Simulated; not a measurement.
# Se2Rh2, a composed functional: a self-consistent calculation at fixed positions

Program: an electronic-structure code (development build), plane waves with its own PAW datasets. The cell is strained, with displaced atoms. It was generated, and needn't be a real material.

## Input

Lengths are in Å, energies in eV and positions fractional. Keys for the starting density, mixing and convergence are left out.

```yaml
crystal:
  lattice:
    - [1.857025, 3.223125, 0.007423]
    - [-1.810715, 3.196387, 0.049704]
    - [-0.064059, 0.04997, 5.453297]
  atoms:
    - { symbol: Se, position: [0.322797, 0.339151, 0.241657] }
    - { symbol: Se, position: [0.689345, 0.670519, 0.779888] }
    - { symbol: Rh, position: [0.005306, 0.997262, 0.007073] }
    - { symbol: Rh, position: [0.991248, 0.00363, 0.497106] }
kpoints:
  mp_grid: { grid: [4, 4, 2], shift: [0, 0, 0] }
magnetization:
  spin_polarized: false
scf:
  occupations: { method: gaussian, width: 0.0797 }
hamiltonian:
  pseudopotentials: { kind: paw }
  xc:
    exchange: pbe
    correlation: pbe
    exx: { coeff: 0.396, omega: 0.174 }
basis:
  ecutwfc: 420
```

## Result

The hybrid ran on the mesh above. Its free energy and density were then corrected to a 6×6×4 mesh, by adding the change that a PBE run showed between the two meshes.

- Free energy: -23756.1759 eV per cell, -5939.0440 eV per atom (its zero depends on the PAW datasets)
- Valence electrons: 66
- k-points at the start of the run: 20
- Spin: not polarised

Electrons near each atom are the smooth valence density's integral over a sphere (radii in Å: Se 1.40, Rh 1.40). The spheres may overlap, only waves up to 11 Å⁻¹ are summed, and the values aren't ionic charges.

| Atom | Electrons |
|---|---|
| Se 1 | 15.36 |
| Se 2 | 15.33 |
| Rh 3 | 16.72 |
| Rh 4 | 16.42 |

Long-wave Fourier components of the smooth valence density, as its integral over the cell times exp(-iG·r), in electrons:

| h k l | d, Å | Re | Im |
|---|---|---|---|
| 0 0 1 | 5.452 | 3.30 | -1.13 |
| 1 1 0 | 3.209 | 9.55 | 1.08 |
| 1 0 0 | 3.204 | 13.4 | 0.61 |
| 0 1 0 | 3.164 | 11.1 | 0.29 |
| 1 1 1 | 2.788 | 15.0 | -3.19 |
| 1 0 -1 | 2.776 | 17.6 | 0.27 |
| 0 1 1 | 2.772 | -18.7 | 1.61 |
| 1 0 1 | 2.749 | -19.4 | 0.54 |
| 1 1 -1 | 2.744 | -17.9 | 0.17 |
| 0 0 2 | 2.726 | 0.27 | 2.16 |
| 0 1 -1 | 2.702 | 16.0 | 1.61 |
| 1 1 2 | 2.096 | 26.4 | -2.73 |
| 0 1 2 | 2.096 | 18.9 | -1.16 |
| 1 0 -2 | 2.088 | 24.1 | 1.49 |

This state isn't known to be the ground state.
